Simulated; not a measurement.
# Cl2Y2, a composed functional: a self-consistent calculation at fixed positions

Program: an electronic-structure code (development build), plane waves with its own PAW datasets. The cell is strained, with displaced atoms. It was generated, and needn't be a real material.

## Input

Lengths are in Å, energies in eV and positions fractional. Keys for the starting density, mixing and convergence are left out.

```yaml
crystal:
  lattice:
    - [3.726171, -0.032844, 0.04795]
    - [-1.891529, 3.259275, -0.0291]
    - [0.136209, -2.176369, 9.335223]
  atoms:
    - { symbol: Cl, position: [0.448218, 0.786056, 0.139973] }
    - { symbol: Cl, position: [0.620378, 0.276484, 0.830399] }
    - { symbol: "Y", position: [0.238775, 0.447457, 0.656804] }
    - { symbol: "Y", position: [0.775006, 0.593429, 0.36179] }
kpoints:
  mp_grid: { grid: [4, 4, 1], shift: [0, 0, 0] }
magnetization:
  spin_polarized: false
scf:
  occupations: { method: fermi_dirac }
hamiltonian:
  pseudopotentials: { kind: paw }
  xc: { preset: r2scan0, exx: 0.171 }
basis:
  ecutwfc: 500
```

## Result

The hybrid ran on the mesh above. Its free energy and density were then corrected to a 6×6×2 mesh, by adding the change that an r2SCAN run showed between the two meshes.

- Free energy: -9892.0894 eV per cell, -2473.0224 eV per atom (its zero depends on the PAW datasets)
- Valence electrons: 36
- k-points at the start of the run: 10
- Spin: not polarised

Electrons near each atom are the smooth valence density's integral over a sphere (radii in Å: Cl 1.28, Y 1.40). The spheres may overlap, only waves up to 11 Å⁻¹ are summed, and the values aren't ionic charges.

| Atom | Electrons |
|---|---|
| Cl 1 | 6.20 |
| Cl 2 | 6.31 |
| Y 3 | 8.82 |
| Y 4 | 8.70 |

Long-wave Fourier components of the smooth valence density, as its integral over the cell times exp(-iG·r), in electrons:

| h k l | d, Å | Re | Im |
|---|---|---|---|
| 0 0 1 | 9.329 | -4.61 | 1.35 |
| 0 0 2 | 4.665 | -7.68 | -0.40 |
| 1 -1 0 | 3.224 | -0.40 | 0.44 |
| 0 1 -1 | 3.222 | -3.95 | 1.65 |
| 1 0 0 | 3.192 | -5.10 | 1.32 |
| 1 -1 1 | 3.187 | -7.52 | -0.07 |
| 0 1 0 | 3.157 | -9.41 | 1.20 |
| 1 0 -1 | 3.111 | -9.64 | -0.01 |
| 0 0 3 | 3.110 | 2.89 | -3.81 |
| 0 1 -2 | 2.945 | 0.86 | 2.36 |
| 1 0 1 | 2.937 | 1.09 | 0.05 |
| 1 -1 -1 | 2.925 | -1.23 | 1.52 |
| 1 -1 2 | 2.843 | 14.1 | 0.79 |
| 0 1 1 | 2.802 | 13.7 | -2.18 |

This state isn't known to be the ground state.
